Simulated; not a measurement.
# Se4Ga2Cd, PBE: a self-consistent calculation at fixed positions

Program: an electronic-structure code (development build), plane waves with its own PAW datasets. The cell is a slab in vacuum. It was generated, and needn't be a real material.

## Input

Lengths are in Å, energies in eV and positions fractional. Keys for the starting density, mixing and convergence are left out.

```yaml
crystal:
  lattice:
    - [6.615018, 0.0, 0.0]
    - [2.422232, 5.137223, 0.0]
    - [0.0, 0.0, 18.06224462]
  atoms:
    - { symbol: Se, position: [0.043106, 0.212247, 0.53361398] }
    - { symbol: Se, position: [0.423421, 0.562506, 0.47422223] }
    - { symbol: Se, position: [0.780847, 0.858434, 0.40450731] }
    - { symbol: Se, position: [0.660887, 0.876078, 0.59549269] }
    - { symbol: Ga, position: [0.68341, 0.673958, 0.50363855] }
    - { symbol: Ga, position: [0.346158, 0.315265, 0.58386325] }
    - { symbol: Cd, position: [0.110622, 0.930905, 0.44025631] }
kpoints:
  mp_grid: { grid: [3, 4, 1], shift: [0.0, 0.5, 0.0] }
magnetization:
  spin_polarized: false
scf:
  occupations: { method: fermi_dirac }
hamiltonian:
  pseudopotentials: { kind: paw }
  xc: pbe
basis:
  ecutwfc: 420
efield:
  axis: 3
  dipole_correction: true
  amplitude: -0.003
```

## Result

- Free energy: -37695.0744 eV per cell, -5385.0106 eV per atom (its zero depends on the PAW datasets)
- Energy extrapolated to zero smearing: -37695.0116 eV per cell
- Valence electrons: 110
- k-points at the start of the run: 6
- Spin: not polarised

Electrons near each atom are the smooth valence density's integral over a sphere (radii in Å: Se 1.40, Ga 1.40, Cd 1.40). The spheres may overlap, only waves up to 11 Å⁻¹ are summed, and the values aren't ionic charges.

| Atom | Electrons |
|---|---|
| Se 1 | 15.18 |
| Se 2 | 15.36 |
| Se 3 | 15.06 |
| Se 4 | 15.37 |
| Ga 5 | 12.98 |
| Ga 6 | 11.80 |
| Cd 7 | 19.13 |

Long-wave Fourier components of the smooth valence density, as its integral over the cell times exp(-iG·r), in electrons:

| h k l | d, Å | Re | Im |
|---|---|---|---|
| 0 0 1 | 18.062 | -99.4 | 0.26 |
| 0 0 2 | 9.031 | 71.5 | 0.27 |
| 0 0 3 | 6.021 | -36.8 | -1.89 |
| 1 0 0 | 5.983 | -1.36 | 5.73 |
| 1 0 1 | 5.680 | 1.88 | -12.4 |
| 1 0 -1 | 5.680 | -0.49 | 5.90 |
| 0 1 0 | 5.137 | 15.1 | 19.3 |
| 1 1 0 | 5.125 | -5.48 | -2.39 |
| 1 0 2 | 4.988 | -0.45 | 11.8 |
| 1 0 -2 | 4.988 | 2.05 | -17.1 |
| 0 1 1 | 4.941 | 0.25 | -21.0 |
| 0 1 -1 | 4.941 | -22.9 | -12.2 |
| 1 1 1 | 4.930 | 3.36 | -8.39 |
| 1 1 -1 | 4.930 | 0.74 | 19.2 |

This state isn't known to be the ground state.
